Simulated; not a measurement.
# Na4O8Ga4, r2SCAN: a self-consistent calculation at fixed positions

Program: an electronic-structure code (development build), plane waves with its own PAW datasets. The cell matches entry 1535667 of the Crystallography Open Database, at 1.043 times its volume per atom.

## Input

Lengths are in Å, energies in eV and positions fractional. Keys for the starting density, mixing and convergence are left out.

```yaml
crystal:
  lattice:
    - [5.576209, 0.0, 0.0]
    - [0.0, 7.308505, 0.0]
    - [0.0, 0.0, 5.373364]
  atoms:
    - { symbol: Na, position: [0.5659, 0.8769, 0.0111] }
    - { symbol: Na, position: [0.4341, 0.1231, 0.5111] }
    - { symbol: Na, position: [0.9341, 0.3769, 0.5111] }
    - { symbol: Na, position: [0.0659, 0.6231, 0.0111] }
    - { symbol: O, position: [0.3847, 0.1649, 0.08] }
    - { symbol: O, position: [0.6153, 0.8351, 0.58] }
    - { symbol: O, position: [0.1153, 0.6649, 0.58] }
    - { symbol: O, position: [0.8847, 0.3351, 0.08] }
    - { symbol: O, position: [0.9636, 0.9136, 0.1584] }
    - { symbol: O, position: [0.0364, 0.0864, 0.6584] }
    - { symbol: O, position: [0.5364, 0.4136, 0.6584] }
    - { symbol: O, position: [0.4636, 0.5864, 0.1584] }
    - { symbol: Ga, position: [0.0633, 0.126, 0.0] }
    - { symbol: Ga, position: [0.9367, 0.874, 0.5] }
    - { symbol: Ga, position: [0.4367, 0.626, 0.5] }
    - { symbol: Ga, position: [0.5633, 0.374, 0.0] }
kpoints:
  mp_grid: { grid: [3, 3, 4], shift: [0.0, 0.0, 0.0] }
magnetization:
  spin_polarized: false
scf:
  occupations: { method: fermi_dirac }
  lower_state_search: "off"
hamiltonian:
  pseudopotentials: { kind: paw }
  xc: r2scan
basis:
  ecutwfc: 500
```

## Result

- Free energy: -25676.2309 eV per cell, -1604.7644 eV per atom (its zero depends on the PAW datasets)
- Energy extrapolated to zero smearing: -25676.2309 eV per cell
- Valence electrons: 136
- k-points at the start of the run: 12
- Spin: not polarised

Electrons near each atom are the smooth valence density's integral over a sphere (radii in Å: Na 1.40, O 0.95, Ga 1.40). The spheres may overlap, only waves up to 11 Å⁻¹ are summed, and the values aren't ionic charges.

| Atom | Electrons |
|---|---|
| Na 1 | 8.37 |
| Na 2 | 8.37 |
| Na 3 | 8.37 |
| Na 4 | 8.37 |
| O 5 | 5.75 |
| O 6 | 5.75 |
| O 7 | 5.75 |
| O 8 | 5.75 |
| O 9 | 5.75 |
| O 10 | 5.75 |
| O 11 | 5.75 |
| O 12 | 5.75 |
| Ga 13 | 13.15 |
| Ga 14 | 13.15 |
| Ga 15 | 13.15 |
| Ga 16 | 13.15 |

Long-wave Fourier components of the smooth valence density, as its integral over the cell times exp(-iG·r), in electrons:

| h k l | d, Å | Re | Im |
|---|---|---|---|
| 1 1 0 | 4.433 | 17.3 | 0.00 |
| 1 -1 0 | 4.433 | 17.3 | 0.00 |
| 0 1 1 | 4.329 | 1.88 | -18.9 |
| 0 1 -1 | 4.329 | -1.88 | -18.9 |
| 0 2 0 | 3.654 | -0.10 | 0.00 |
| 1 1 1 | 3.420 | 0.61 | -6.03 |
| 1 1 -1 | 3.420 | -0.61 | -6.03 |
| 1 -1 1 | 3.420 | 0.61 | -6.03 |
| 1 -1 -1 | 3.420 | -0.61 | -6.03 |
| 1 2 0 | 3.056 | -39.5 | 0.00 |
| 1 -2 0 | 3.056 | 39.5 | 0.00 |
| 2 0 0 | 2.788 | 59.5 | 0.00 |
| 0 0 2 | 2.687 | 61.2 | -33.4 |
| 1 2 1 | 2.657 | 15.9 | -36.6 |

This state isn't known to be the ground state.
